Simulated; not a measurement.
# Bi2EuZr2, a composed functional: a self-consistent calculation at fixed positions

Program: an electronic-structure code (development build), plane waves with its own PAW datasets. The cell is a known structure type with other elements put in, then strained and with its atoms displaced. It was generated, and needn't be a real material.

## Input

Lengths are in Å, energies in eV and positions fractional. Keys for the starting density, mixing and convergence are left out.

```yaml
crystal:
  lattice:
    - [2.337096, 4.035055, -0.045871]
    - [-2.327854, 4.02972, -0.106722]
    - [0.102554, -0.148476, 7.996674]
  atoms:
    - { symbol: Bi, position: [0.329038, 0.348727, 0.265916] }
    - { symbol: Bi, position: [0.675977, 0.683835, 0.739928] }
    - { symbol: Eu, position: [0.028396, 0.993355, 0.004458] }
    - { symbol: Zr, position: [0.298935, 0.339456, 0.6251] }
    - { symbol: Zr, position: [0.651785, 0.73803, 0.377033] }
kpoints:
  mp_grid: { grid: [5, 5, 3], shift: [0.0, 0.5, 0.5] }
magnetization:
  spin_polarized: false
scf:
  occupations: { method: fermi_dirac }
  lower_state_search: standard
hamiltonian:
  pseudopotentials: { kind: paw }
  xc: { exchange: r2scan, correlation: pbe }
basis:
  ecutwfc: 500
```

## Result

- Free energy: -41980.4756 eV per cell, -8396.0951 eV per atom (its zero depends on the PAW datasets)
- Energy extrapolated to zero smearing: -41980.3577 eV per cell
- Valence electrons: 71
- k-points at the start of the run: 38
- Spin: not polarised

Electrons near each atom are the smooth valence density's integral over a sphere (radii in Å: Bi 1.40, Eu 1.40, Zr 1.40). The spheres may overlap, only waves up to 11 Å⁻¹ are summed, and the values aren't ionic charges.

| Atom | Electrons |
|---|---|
| Bi 1 | 13.22 |
| Bi 2 | 13.20 |
| Eu 3 | 14.63 |
| Zr 4 | 10.08 |
| Zr 5 | 10.09 |

Long-wave Fourier components of the smooth valence density, as its integral over the cell times exp(-iG·r), in electrons:

| h k l | d, Å | Re | Im |
|---|---|---|---|
| 0 0 1 | 7.990 | -2.12 | -0.29 |
| 1 0 0 | 4.042 | -4.78 | -3.07 |
| 0 1 0 | 4.032 | -3.02 | 2.75 |
| 1 1 0 | 4.030 | -10.5 | 0.68 |
| 0 0 2 | 3.995 | -8.10 | 0.07 |
| 0 1 -1 | 3.660 | 22.2 | 0.85 |
| 1 1 -1 | 3.654 | 10.4 | -0.88 |
| 1 0 1 | 3.612 | 8.11 | 0.28 |
| 1 0 -1 | 3.602 | 24.0 | -2.35 |
| 1 1 1 | 3.545 | 27.3 | -4.06 |
| 0 1 1 | 3.541 | 7.61 | -1.06 |
| 0 1 -2 | 2.898 | 24.9 | -1.92 |
| 1 1 -2 | 2.892 | 11.4 | -0.97 |
| 1 0 2 | 2.847 | 8.04 | -4.03 |

This state isn't known to be the ground state.
